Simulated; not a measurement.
# In2Ag2Nd, LDA: a self-consistent calculation at fixed positions

Program: an electronic-structure code (development build), plane waves with its own PAW datasets. The cell is a known structure type with other elements put in, at an estimated volume. It was generated, and needn't be a real material.

## Input

Lengths are in Å, energies in eV and positions fractional. Keys for the starting density, mixing and convergence are left out.

```yaml
crystal:
  lattice:
    - [0.0, 4.4558, 0.0]
    - [4.4558, 0.0, 0.0]
    - [2.2279, 2.2279, -5.654381]
  atoms:
    - { symbol: In, position: [0.378, 0.378, 0.244] }
    - { symbol: In, position: [0.622, 0.622, 0.756] }
    - { symbol: Ag, position: [0.75, 0.25, 0.5] }
    - { symbol: Ag, position: [0.25, 0.75, 0.5] }
    - { symbol: Nd, position: [0.0, 0.0, 0.0] }
kpoints:
  mp_grid: { grid: [4, 4, 3], shift: [0.0, 0.0, 0.5] }
magnetization:
  spin_polarized: false
scf:
  occupations: { method: fermi_dirac }
  lower_state_search: "off"
hamiltonian:
  pseudopotentials: { kind: paw }
  xc: lda
basis:
  ecutwfc: 420
```

## Result

- Free energy: -32974.3478 eV per cell, -6594.8696 eV per atom (its zero depends on the PAW datasets)
- Energy extrapolated to zero smearing: -32973.9935 eV per cell
- Valence electrons: 78
- k-points at the start of the run: 17
- Spin: not polarised

Electrons near each atom are the smooth valence density's integral over a sphere (radii in Å: In 1.40, Ag 1.40, Nd 1.40). The spheres may overlap, only waves up to 11 Å⁻¹ are summed, and the values aren't ionic charges.

| Atom | Electrons |
|---|---|
| In 1 | 11.74 |
| In 2 | 11.74 |
| Ag 3 | 18.24 |
| Ag 4 | 18.24 |
| Nd 5 | 11.44 |

Long-wave Fourier components of the smooth valence density, as its integral over the cell times exp(-iG·r), in electrons:

| h k l | d, Å | Re | Im |
|---|---|---|---|
| 0 0 1 | 5.654 | -21.8 | 0.00 |
| 0 1 0 | 4.146 | -4.75 | 0.00 |
| 0 1 1 | 4.146 | -4.75 | 0.00 |
| 1 0 0 | 4.146 | -4.75 | 0.00 |
| 1 0 1 | 4.146 | -4.75 | 0.00 |
| 1 1 1 | 3.151 | -3.50 | 0.00 |
| 1 -1 0 | 3.151 | -3.49 | 0.00 |
| 0 1 2 | 2.878 | 15.8 | 0.00 |
| 0 1 -1 | 2.878 | 15.8 | 0.00 |
| 1 0 2 | 2.878 | 15.8 | 0.00 |
| 1 0 -1 | 2.878 | 15.8 | 0.00 |
| 0 0 2 | 2.827 | 15.8 | 0.00 |
| 1 1 0 | 2.752 | 29.9 | 0.00 |
| 1 1 2 | 2.752 | 29.9 | 0.00 |

This state isn't known to be the ground state.
